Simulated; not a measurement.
# Be2O4H4, a composed functional: a self-consistent calculation at fixed positions

Program: an electronic-structure code (development build), plane waves with its own PAW datasets. The cell is a known structure type with other elements put in, at an estimated volume. It was generated, and needn't be a real material.

## Input

Lengths are in Å, energies in eV and positions fractional. Keys for the starting density, mixing and convergence are left out.

```yaml
crystal:
  lattice:
    - [4.726985, 0.0, 0.0]
    - [0.0, 4.192358, 0.0]
    - [0.0, 0.0, 2.873024]
  atoms:
    - { symbol: Be, position: [0.0, 0.0, 0.0] }
    - { symbol: Be, position: [0.5, 0.5, 0.5] }
    - { symbol: O, position: [0.353, 0.243, 0.0] }
    - { symbol: O, position: [0.647, 0.757, 0.0] }
    - { symbol: O, position: [0.853, 0.257, 0.5] }
    - { symbol: O, position: [0.147, 0.743, 0.5] }
    - { symbol: H, position: [0.5219, 0.0415, 0.0] }
    - { symbol: H, position: [0.4781, 0.9585, 0.0] }
    - { symbol: H, position: [0.0219, 0.4585, 0.5] }
    - { symbol: H, position: [0.9781, 0.5415, 0.5] }
kpoints:
  mp_grid: { grid: [2, 3, 4], shift: [0, 0, 0] }
magnetization:
  spin_polarized: false
scf:
  occupations: { method: fermi_dirac }
hamiltonian:
  pseudopotentials: { kind: paw }
  xc: { exchange: pbesol, correlation: pbesol, exx: { coeff: 0.384 } }
basis:
  ecutwfc: 420
```

## Result

The hybrid ran on the mesh above. Its free energy and density were then corrected to a 4×4×6 mesh, by adding the change that a PBEsol run showed between the two meshes.

- Free energy: -2483.9156 eV per cell, -248.3916 eV per atom (its zero depends on the PAW datasets)
- Valence electrons: 32
- k-points at the start of the run: 12
- Spin: not polarised

Electrons near each atom are the smooth valence density's integral over a sphere (radii in Å: Be 1.31, O 0.95, H 0.66). The spheres may overlap, only waves up to 11 Å⁻¹ are summed, and the values aren't ionic charges.

| Atom | Electrons |
|---|---|
| Be 1 | 2.35 |
| Be 2 | 2.35 |
| O 3 | 5.81 |
| O 4 | 5.81 |
| O 5 | 5.81 |
| O 6 | 5.81 |
| H 7 | 1.31 |
| H 8 | 1.31 |
| H 9 | 1.31 |
| H 10 | 1.31 |

Long-wave Fourier components of the smooth valence density, as its integral over the cell times exp(-iG·r), in electrons:

| h k l | d, Å | Re | Im |
|---|---|---|---|
| 1 1 0 | 3.136 | -1.72 | 0.00 |
| 1 -1 0 | 3.136 | -1.72 | 0.00 |
| 1 0 1 | 2.455 | -10.8 | 0.00 |
| 1 0 -1 | 2.455 | -10.8 | 0.00 |
| 0 1 1 | 2.370 | 2.82 | 0.00 |
| 0 1 -1 | 2.370 | 2.82 | 0.00 |
| 2 0 0 | 2.364 | -1.89 | 0.00 |
| 1 1 1 | 2.119 | -10.3 | 0.00 |
| 1 1 -1 | 2.119 | -10.3 | 0.00 |
| 1 -1 1 | 2.119 | 10.3 | 0.00 |
| 1 -1 -1 | 2.119 | 10.3 | 0.00 |
| 0 2 0 | 2.096 | -11.4 | 0.00 |
| 2 1 0 | 2.059 | 12.1 | 0.00 |
| 2 -1 0 | 2.059 | -12.1 | 0.00 |

This state isn't known to be the ground state.
